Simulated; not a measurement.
# Li4Dy4O8, a composed functional: a self-consistent calculation at fixed positions

Program: an electronic-structure code (development build), plane waves with its own PAW datasets. The cell is a known structure type with other elements put in, then strained and with its atoms displaced. It was generated, and needn't be a real material.

## Input

Lengths are in Å, energies in eV and positions fractional. Keys for the starting density, mixing and convergence are left out.

```yaml
crystal:
  lattice:
    - [6.250774, 0.041352, 0.01278]
    - [0.041791, 6.323099, -0.058338]
    - [-3.044253, -0.071543, 5.593664]
  atoms:
    - { symbol: Li, position: [0.284397, 0.609851, 0.990829] }
    - { symbol: Li, position: [0.763797, 0.115498, 0.504701] }
    - { symbol: Li, position: [0.760762, 0.406139, 0.004349] }
    - { symbol: Li, position: [0.257535, 0.833029, 0.479438] }
    - { symbol: Dy, position: [0.209216, 0.102402, 0.982678] }
    - { symbol: Dy, position: [0.753048, 0.644756, 0.479502] }
    - { symbol: Dy, position: [0.767662, 0.884693, 0.042031] }
    - { symbol: Dy, position: [0.277565, 0.342115, 0.553531] }
    - { symbol: O, position: [0.981776, 0.170513, 0.165635] }
    - { symbol: O, position: [0.006712, 0.67013, 0.312092] }
    - { symbol: O, position: [0.978596, 0.853512, 0.797393] }
    - { symbol: O, position: [0.976319, 0.375732, 0.737192] }
    - { symbol: O, position: [0.464651, 0.09023, 0.757389] }
    - { symbol: O, position: [0.535711, 0.594824, 0.711418] }
    - { symbol: O, position: [0.576162, 0.883997, 0.273386] }
    - { symbol: O, position: [0.437706, 0.369953, 0.240584] }
kpoints:
  mp_grid: { grid: [4, 3, 3], shift: [0.0, 0.0, 0.0] }
magnetization:
  spin_polarized: false
scf:
  occupations: { method: fermi_dirac }
  lower_state_search: "off"
hamiltonian:
  pseudopotentials: { kind: paw }
  xc: { exchange: { rpw86: 0.54, slater: 0.46 }, correlation: lda }
basis:
  ecutwfc: 420
```

## Result

- Free energy: -47715.5605 eV per cell, -2982.2225 eV per atom (its zero depends on the PAW datasets)
- Energy extrapolated to zero smearing: -47714.1457 eV per cell
- Valence electrons: 140
- k-points at the start of the run: 19
- Spin: not polarised

Electrons near each atom are the smooth valence density's integral over a sphere (radii in Å: Li 1.40, Dy 1.40, O 0.95). The spheres may overlap, only waves up to 11 Å⁻¹ are summed, and the values aren't ionic charges.

| Atom | Electrons |
|---|---|
| Li 1 | 2.70 |
| Li 2 | 2.84 |
| Li 3 | 2.91 |
| Li 4 | 3.37 |
| Dy 5 | 18.08 |
| Dy 6 | 18.19 |
| Dy 7 | 18.09 |
| Dy 8 | 18.06 |
| O 9 | 5.67 |
| O 10 | 5.69 |
| O 11 | 5.69 |
| O 12 | 5.59 |
| O 13 | 5.67 |
| O 14 | 5.63 |
| O 15 | 5.74 |
| O 16 | 5.57 |

Long-wave Fourier components of the smooth valence density, as the integral over the cell of the density times exp(-iG·r), in electrons:

| h k l | d, Å | Re | Im |
|---|---|---|---|
| 0 1 0 | 6.322 | 5.61 | 1.21 |
| 0 0 1 | 5.599 | 0.75 | 1.52 |
| 1 0 0 | 5.496 | 4.53 | 3.24 |
| 1 0 -1 | 5.419 | -1.32 | -0.45 |
| 0 1 -1 | 4.230 | 29.3 | 0.16 |
| 1 1 -1 | 4.157 | 4.86 | -4.50 |
| 1 1 0 | 4.154 | -36.2 | 1.83 |
| 0 1 1 | 4.154 | 47.2 | -7.67 |
| 1 -1 0 | 4.142 | 46.3 | -1.16 |
| 1 -1 -1 | 4.073 | -3.83 | 5.24 |
| 1 0 1 | 3.228 | 19.3 | -1.72 |
| 1 0 -2 | 3.181 | 6.83 | -3.54 |
| 0 2 0 | 3.161 | -5.24 | 1.46 |
| 2 0 -1 | 3.125 | 4.11 | -8.08 |

This state isn't known to be the ground state. Spin polarisation was switched off, and a magnetic state may lie much lower.
